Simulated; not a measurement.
# Er4K4Pd4, r2SCAN: a self-consistent calculation at fixed positions

Program: an electronic-structure code (development build), plane waves with its own PAW datasets. The cell is a known structure type with other elements put in, at an estimated volume. It was generated, and needn't be a real material.

## Input

Lengths are in Å, energies in eV and positions fractional. Keys for the starting density, mixing and convergence are left out.

```yaml
crystal:
  lattice:
    - [4.52043225, 0.0, 7.24650283]
    - [0.0, 4.52043225, 0.0]
    - [4.52043225, 0.0, -7.24650283]
  atoms:
    - { symbol: Er, position: [0.375, 0.25, 0.375], spin: 3.0 }
    - { symbol: Er, position: [0.875, 0.25, 0.875], spin: -3.0 }
    - { symbol: Er, position: [0.125, 0.75, 0.125], spin: 3.0 }
    - { symbol: Er, position: [0.625, 0.75, 0.625], spin: -3.0 }
    - { symbol: K, position: [0.44765, 0.25, 0.80235], spin: 0.0 }
    - { symbol: K, position: [0.94765, 0.25, 0.30235], spin: 0.0 }
    - { symbol: K, position: [0.05235, 0.75, 0.69765], spin: 0.0 }
    - { symbol: K, position: [0.55235, 0.75, 0.19765], spin: 0.0 }
    - { symbol: Pd, position: [0.2248, 0.25, 0.0252], spin: 1.0 }
    - { symbol: Pd, position: [0.7248, 0.25, 0.5252], spin: -1.0 }
    - { symbol: Pd, position: [0.2752, 0.75, 0.4748], spin: 1.0 }
    - { symbol: Pd, position: [0.7752, 0.75, 0.9748], spin: -1.0 }
kpoints:
  mp_grid: { grid: [3, 4, 3], shift: [0.0, 0.5, 0.0] }
magnetization:
  spin_polarized: true
scf:
  occupations: { method: fermi_dirac }
hamiltonian:
  pseudopotentials: { kind: paw }
  xc: r2scan
basis:
  ecutwfc: 500
```

## Result

- Free energy: -82511.9281 eV per cell, -6875.9940 eV per atom (its zero depends on the PAW datasets)
- Energy extrapolated to zero smearing: -82511.7609 eV per cell
- Valence electrons: 196
- k-points at the start of the run: 18 (the crystal's symmetry wasn't imposed)
- Spin: collinear
- Total spin moment of the cell: about 0.0 μB

Electrons near each atom are the smooth valence density's integral over a sphere (radii in Å: Er 1.40, K 1.40, Pd 1.40). The spheres may overlap, only waves up to 11 Å⁻¹ are summed, and the values aren't ionic charges. The spin moments are the program's own, from other spheres that don't overlap.

| Atom | Electrons | Spin moment, μB |
|---|---|---|
| Er 1 | 20.17 | 2.92 |
| Er 2 | 20.17 | -2.92 |
| Er 3 | 20.17 | 2.92 |
| Er 4 | 20.17 | -2.92 |
| K 5 | 7.92 | 0.00 |
| K 6 | 7.92 | 0.00 |
| K 7 | 7.92 | 0.00 |
| K 8 | 7.92 | 0.00 |
| Pd 9 | 17.55 | 0.00 |
| Pd 10 | 17.55 | 0.00 |
| Pd 11 | 17.55 | 0.00 |
| Pd 12 | 17.55 | 0.00 |

Long-wave Fourier components of the smooth valence density, as its integral over the cell times exp(-iG·r), in electrons:

| h k l | d, Å | Re | Im |
|---|---|---|---|
| 1 0 -1 | 7.247 | 81.9 | 0.00 |
| 0 0 2 | 3.835 | 33.1 | 0.00 |
| 1 1 -1 | 3.835 | -33.1 | 0.00 |
| 1 -1 -1 | 3.835 | 33.1 | 0.00 |
| 2 0 0 | 3.835 | -33.1 | 0.00 |
| 2 0 -2 | 3.623 | 15.6 | 0.00 |
| 1 1 1 | 3.196 | -10.4 | 0.00 |
| 1 -1 1 | 3.196 | 10.4 | 0.00 |
| 0 1 2 | 2.925 | 54.2 | 0.00 |
| 0 1 -2 | 2.925 | -54.2 | 0.00 |
| 2 1 0 | 2.925 | 54.2 | 0.00 |
| 2 -1 0 | 2.925 | -54.2 | 0.00 |
| 1 0 -3 | 2.827 | 45.1 | 0.00 |
| 2 1 -2 | 2.827 | -45.1 | 0.00 |

This state isn't known to be the ground state. An open f shell has many self-consistent states, and a run often ends in a higher one.
